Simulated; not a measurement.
# Ce2B4Ru4, r2SCAN: a self-consistent calculation at fixed positions

Program: an electronic-structure code (development build), plane waves with its own PAW datasets. The cell is a slab in vacuum. It was generated, and needn't be a real material.

## Input

Lengths are in Å, energies in eV and positions fractional. Keys for the starting density, mixing and convergence are left out.

```yaml
crystal:
  lattice:
    - [5.517658, 0.0, 0.0]
    - [1.774107, -5.289381, 0.0]
    - [0.0, 0.0, 20.90005511]
  atoms:
    - { symbol: Ce, position: [0.196512, 0.308684, 0.40890061] }
    - { symbol: B, position: [0.528631, 0.625393, 0.40669749] }
    - { symbol: B, position: [0.87236, 0.995859, 0.40717244] }
    - { symbol: B, position: [0.00178, 0.641666, 0.5291721] }
    - { symbol: B, position: [0.379065, 0.022655, 0.53117726] }
    - { symbol: Ce, position: [0.692875, 0.332617, 0.53143574] }
    - { symbol: Ru, position: [0.697243, 0.827751, 0.47234602] }
    - { symbol: Ru, position: [0.190774, 0.341354, 0.58232109] }
    - { symbol: Ru, position: [0.179886, 0.830097, 0.46383474] }
    - { symbol: Ru, position: [0.201065, 0.835488, 0.59330251] }
kpoints:
  mp_grid: { grid: [4, 4, 1], shift: [0.0, 0.5, 0.0] }
magnetization:
  spin_polarized: false
scf:
  occupations: { method: fermi_dirac }
  lower_state_search: standard
hamiltonian:
  pseudopotentials: { kind: paw }
  xc: r2scan
efield:
  axis: 3
  dipole_correction: true
basis:
  ecutwfc: 500
```

## Result

- Free energy: -37363.9768 eV per cell, -3736.3977 eV per atom (its zero depends on the PAW datasets)
- Energy extrapolated to zero smearing: -37363.7504 eV per cell
- Valence electrons: 100
- k-points at the start of the run: 8
- Spin: not polarised

Electrons near each atom are the smooth valence density's integral over a sphere (radii in Å: Ce 1.40, B 1.15, Ru 1.40). The spheres may overlap, only waves up to 11 Å⁻¹ are summed, and the values aren't ionic charges.

| Atom | Electrons |
|---|---|
| Ce 1 | 9.22 |
| B 2 | 2.46 |
| B 3 | 2.71 |
| B 4 | 3.17 |
| B 5 | 3.06 |
| Ce 6 | 9.28 |
| Ru 7 | 15.62 |
| Ru 8 | 15.36 |
| Ru 9 | 15.53 |
| Ru 10 | 15.09 |

Long-wave Fourier components of the smooth valence density, as its integral over the cell times exp(-iG·r), in electrons:

| h k l | d, Å | Re | Im |
|---|---|---|---|
| 0 0 1 | 20.900 | -90.0 | 4.10 |
| 0 0 2 | 10.450 | 64.0 | -6.46 |
| 0 0 3 | 6.967 | -31.7 | 5.80 |
| 0 1 0 | 5.289 | 6.78 | 12.1 |
| 1 0 0 | 5.231 | 10.0 | -24.1 |
| 0 0 4 | 5.225 | 3.41 | -1.78 |
| 0 1 1 | 5.128 | -4.77 | -14.0 |
| 0 1 -1 | 5.128 | -8.67 | -10.4 |
| 1 0 1 | 5.075 | 0.10 | 21.9 |
| 1 0 -1 | 5.075 | -16.7 | 16.8 |
| 0 1 2 | 4.719 | 1.45 | 16.2 |
| 0 1 -2 | 4.719 | 11.6 | 8.29 |
| 1 0 2 | 4.678 | -9.80 | -11.2 |
| 1 0 -2 | 4.678 | 17.5 | -3.08 |

This state isn't known to be the ground state.
